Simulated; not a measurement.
# Br8H6Mn, revPBE +U: a self-consistent calculation at fixed positions

Program: an electronic-structure code (development build), plane waves with its own PAW datasets. The cell is a known structure type with other elements put in, then strained and with its atoms displaced. It was generated, and needn't be a real material.

## Input

Lengths are in Å, energies in eV and positions fractional. Keys for the starting density, mixing and convergence are left out.

```yaml
crystal:
  lattice:
    - [0.001249, 5.315472, 5.313849]
    - [5.314307, -0.000544, 5.315642]
    - [5.313255, 5.316213, 0.000508]
  atoms:
    - { symbol: Br, position: [0.20848, 0.238016, 0.316437] }
    - { symbol: Br, position: [0.780919, 0.730103, 0.733571] }
    - { symbol: H, position: [0.468324, 0.01602, 0.002596] }
    - { symbol: H, position: [0.478807, 0.993594, 0.498351] }
    - { symbol: H, position: [0.002161, 0.505126, 0.494129] }
    - { symbol: H, position: [0.991745, 0.505133, 0.015532] }
    - { symbol: H, position: [0.508777, 0.469823, 0.998872] }
    - { symbol: H, position: [0.959364, 0.019604, 0.510363] }
    - { symbol: Br, position: [0.806201, 0.251636, 0.186206] }
    - { symbol: Br, position: [0.274454, 0.774125, 0.240572] }
    - { symbol: Br, position: [0.242006, 0.757722, 0.772842] }
    - { symbol: Br, position: [0.760078, 0.242734, 0.819708] }
    - { symbol: Br, position: [0.20962, 0.215773, 0.790731] }
    - { symbol: Br, position: [0.775914, 0.819887, 0.204114] }
    - { symbol: Mn, position: [0.060272, 0.008524, 0.959455] }
kpoints:
  mp_grid: { grid: [3, 3, 3], shift: [0.0, 0.0, 0.0] }
magnetization:
  spin_polarized: false
scf:
  occupations: { method: fermi_dirac }
  lower_state_search: "off"
hamiltonian:
  pseudopotentials: { kind: paw }
  xc: revpbe
  hubbard:
    projectors: all-electron-ortho-atomic
    sites: [{ species: Mn, l: d, u_eff: 1.96 }]
basis:
  ecutwfc: 420
```

## Result

- Free energy: -26285.1849 eV per cell, -1752.3457 eV per atom (its zero depends on the PAW datasets)
- Energy extrapolated to zero smearing: -26285.0671 eV per cell
- Valence electrons: 77
- k-points at the start of the run: 14
- Spin: not polarised

Electrons near each atom are the smooth valence density's integral over a sphere (radii in Å: Br 1.40, H 0.66, Mn 1.40). The spheres may overlap, only waves up to 11 Å⁻¹ are summed, and the values aren't ionic charges.

| Atom | Electrons |
|---|---|
| Br 1 | 5.84 |
| Br 2 | 5.85 |
| H 3 | 0.41 |
| H 4 | 0.39 |
| H 5 | 0.38 |
| H 6 | 0.39 |
| H 7 | 0.39 |
| H 8 | 0.37 |
| Br 9 | 5.98 |
| Br 10 | 5.93 |
| Br 11 | 6.01 |
| Br 12 | 6.01 |
| Br 13 | 6.58 |
| Br 14 | 5.98 |
| Mn 15 | 15.28 |

Eigenvalues of the Hubbard occupation matrices (for one spin):

- Mn 15 3d: 0.30 0.43 0.58 0.74 0.89

Long-wave Fourier components of the smooth valence density, as its integral over the cell times exp(-iG·r), in electrons:

| h k l | d, Å | Re | Im |
|---|---|---|---|
| 0 1 0 | 6.138 | 18.2 | -1.29 |
| 1 1 1 | 6.137 | 18.9 | -2.76 |
| 0 0 1 | 6.136 | 18.9 | 3.59 |
| 1 0 0 | 6.135 | 19.1 | -4.97 |
| 1 0 1 | 5.316 | 11.9 | 2.85 |
| 1 1 0 | 5.314 | 11.4 | -9.77 |
| 0 1 1 | 5.313 | 11.6 | -1.30 |
| 0 1 -1 | 3.759 | 11.0 | -3.22 |
| 1 2 1 | 3.758 | 10.9 | -3.57 |
| 1 1 2 | 3.758 | 11.7 | 2.56 |
| 2 1 1 | 3.758 | 9.96 | -4.46 |
| 1 -1 0 | 3.758 | 9.46 | -1.92 |
| 1 0 -1 | 3.757 | 8.72 | -3.42 |
| 1 -1 1 | 3.206 | 11.0 | -0.23 |

This state isn't known to be the ground state.
